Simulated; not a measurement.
# O4Cl4Ti4, PBE +U: a self-consistent calculation at fixed positions

Program: an electronic-structure code (development build), plane waves with its own PAW datasets. The cell is strained, with displaced atoms. It was generated, and needn't be a real material.

## Input

Lengths are in Å, energies in eV and positions fractional. Keys for the starting density, mixing and convergence are left out.

```yaml
crystal:
  lattice:
    - [3.649208, -0.058674, -0.021155]
    - [-0.104174, 6.532537, -0.070179]
    - [-0.044952, -0.083992, 7.883102]
  atoms:
    - { symbol: O, position: [0.756704, 0.377218, 0.943586] }
    - { symbol: O, position: [0.764848, 0.875132, 0.942831] }
    - { symbol: O, position: [0.244421, 0.122045, 0.054605] }
    - { symbol: O, position: [0.2284, 0.629815, 0.053197] }
    - { symbol: Cl, position: [0.256597, 0.112874, 0.658301] }
    - { symbol: Cl, position: [0.230871, 0.635399, 0.675349] }
    - { symbol: Cl, position: [0.74356, 0.365955, 0.331657] }
    - { symbol: Cl, position: [0.74178, 0.871463, 0.331789] }
    - { symbol: Ti, position: [0.245749, 0.379003, 0.877511], spin: 1.0 }
    - { symbol: Ti, position: [0.260441, 0.871506, 0.886976], spin: 1.0 }
    - { symbol: Ti, position: [0.737721, 0.135708, 0.112775], spin: 1.0 }
    - { symbol: Ti, position: [0.747597, 0.626652, 0.112124], spin: 1.0 }
kpoints:
  mp_grid: { grid: [5, 3, 3], shift: [0.5, 0.0, 0.0] }
magnetization:
  spin_polarized: true
scf:
  occupations: { method: gaussian, width: 0.0325 }
hamiltonian:
  pseudopotentials: { kind: paw }
  xc: pbe
  hubbard:
    projectors: all-electron-ortho-atomic
    sites: [{ species: Ti, l: d, u_eff: 2.47 }]
basis:
  ecutwfc: 420
```

## Result

- Free energy: -16595.8650 eV per cell, -1382.9888 eV per atom (its zero depends on the PAW datasets)
- Energy extrapolated to zero smearing: -16595.8650 eV per cell
- Valence electrons: 100
- k-points at the start of the run: 23
- Spin: collinear
- Total spin moment of the cell: about 0.0 μB

Electrons near each atom are the smooth valence density's integral over a sphere (radii in Å: O 0.95, Cl 1.28, Ti 1.40). The spheres may overlap, only waves up to 11 Å⁻¹ are summed, and the values aren't ionic charges. The spin moments are the program's own, from other spheres that don't overlap.

| Atom | Electrons | Spin moment, μB |
|---|---|---|
| O 1 | 5.89 | 0.02 |
| O 2 | 5.88 | -0.02 |
| O 3 | 5.88 | -0.02 |
| O 4 | 5.90 | 0.02 |
| Cl 5 | 6.29 | 0.00 |
| Cl 6 | 6.37 | 0.00 |
| Cl 7 | 6.33 | 0.01 |
| Cl 8 | 6.31 | 0.00 |
| Ti 9 | 11.60 | -0.62 |
| Ti 10 | 11.89 | 0.61 |
| Ti 11 | 11.77 | 0.61 |
| Ti 12 | 11.76 | -0.60 |

Long-wave Fourier components of the smooth valence density, as its integral over the cell times exp(-iG·r), in electrons:

| h k l | d, Å | Re | Im |
|---|---|---|---|
| 0 0 1 | 7.881 | 41.7 | 0.64 |
| 0 1 0 | 6.529 | 0.18 | 0.68 |
| 0 1 -1 | 5.082 | 0.11 | 0.85 |
| 0 1 1 | 4.975 | -1.84 | 0.43 |
| 0 0 2 | 3.941 | 10.3 | 0.38 |
| 1 0 0 | 3.648 | 0.38 | 0.04 |
| 0 1 -2 | 3.407 | 1.30 | 0.91 |
| 0 1 2 | 3.342 | 0.39 | -0.55 |
| 1 0 -1 | 3.325 | -27.5 | -0.50 |
| 1 0 1 | 3.295 | 28.5 | 1.20 |
| 0 2 0 | 3.264 | -1.70 | 0.11 |
| 1 -1 0 | 3.229 | -2.53 | -1.43 |
| 1 1 0 | 3.142 | -0.33 | 0.20 |
| 0 2 -1 | 3.039 | 12.3 | -1.73 |

This state isn't known to be the ground state.
